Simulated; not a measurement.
# LuSe, r2SCAN: a self-consistent calculation at fixed positions

Program: an electronic-structure code (development build), plane waves with its own PAW datasets. The cell is a known structure type with other elements put in, at an estimated volume. It was generated, and needn't be a real material.

## Input

Lengths are in Å, energies in eV and positions fractional. Keys for the starting density, mixing and convergence are left out.

```yaml
crystal:
  lattice:
    - [0.0, 2.794271, 2.794271]
    - [2.794271, 0.0, 2.794271]
    - [2.794271, 2.794271, 0.0]
  atoms:
    - { symbol: Lu, position: [0.0, 0.0, 0.0] }
    - { symbol: Se, position: [0.5, 0.5, 0.5] }
kpoints:
  mp_grid: { grid: [6, 6, 6], shift: [0.0, 0.0, 0.0] }
magnetization:
  spin_polarized: false
scf:
  occupations: { method: fermi_dirac, width: 0.067 }
  lower_state_search: "off"
hamiltonian:
  pseudopotentials: { kind: paw }
  xc: r2scan
basis:
  ecutwfc: 500
```

## Result

- Free energy: -20225.3862 eV per cell, -10112.6931 eV per atom (its zero depends on the PAW datasets)
- Energy extrapolated to zero smearing: -20225.3830 eV per cell
- Valence electrons: 41
- k-points at the start of the run: 16
- Spin: not polarised

Electrons near each atom are the smooth valence density's integral over a sphere (radii in Å: Lu 1.40, Se 1.40). The spheres may overlap, only waves up to 11 Å⁻¹ are summed, and the values aren't ionic charges.

| Atom | Electrons |
|---|---|
| Lu 1 | 22.91 |
| Se 2 | 15.30 |

Long-wave Fourier components of the smooth valence density, as its integral over the cell times exp(-iG·r), in electrons:

| h k l | d, Å | Re | Im |
|---|---|---|---|
| 0 0 1 | 3.227 | 6.45 | 0.00 |
| 0 1 0 | 3.227 | 6.45 | 0.00 |
| 1 0 0 | 3.227 | 6.45 | 0.00 |
| 1 1 1 | 3.227 | 6.45 | 0.00 |
| 0 1 1 | 2.794 | 26.8 | 0.00 |
| 1 0 1 | 2.794 | 26.8 | 0.00 |
| 1 1 0 | 2.794 | 26.8 | 0.00 |
| 1 2 1 | 1.976 | 20.1 | 0.00 |
| 2 1 1 | 1.976 | 20.1 | 0.00 |
| 0 1 -1 | 1.976 | 20.1 | 0.00 |
| 1 0 -1 | 1.976 | 20.1 | 0.00 |
| 1 1 2 | 1.976 | 20.1 | 0.00 |
| 1 -1 0 | 1.976 | 20.1 | 0.00 |
| 0 1 2 | 1.685 | 3.85 | 0.00 |

This state isn't known to be the ground state.
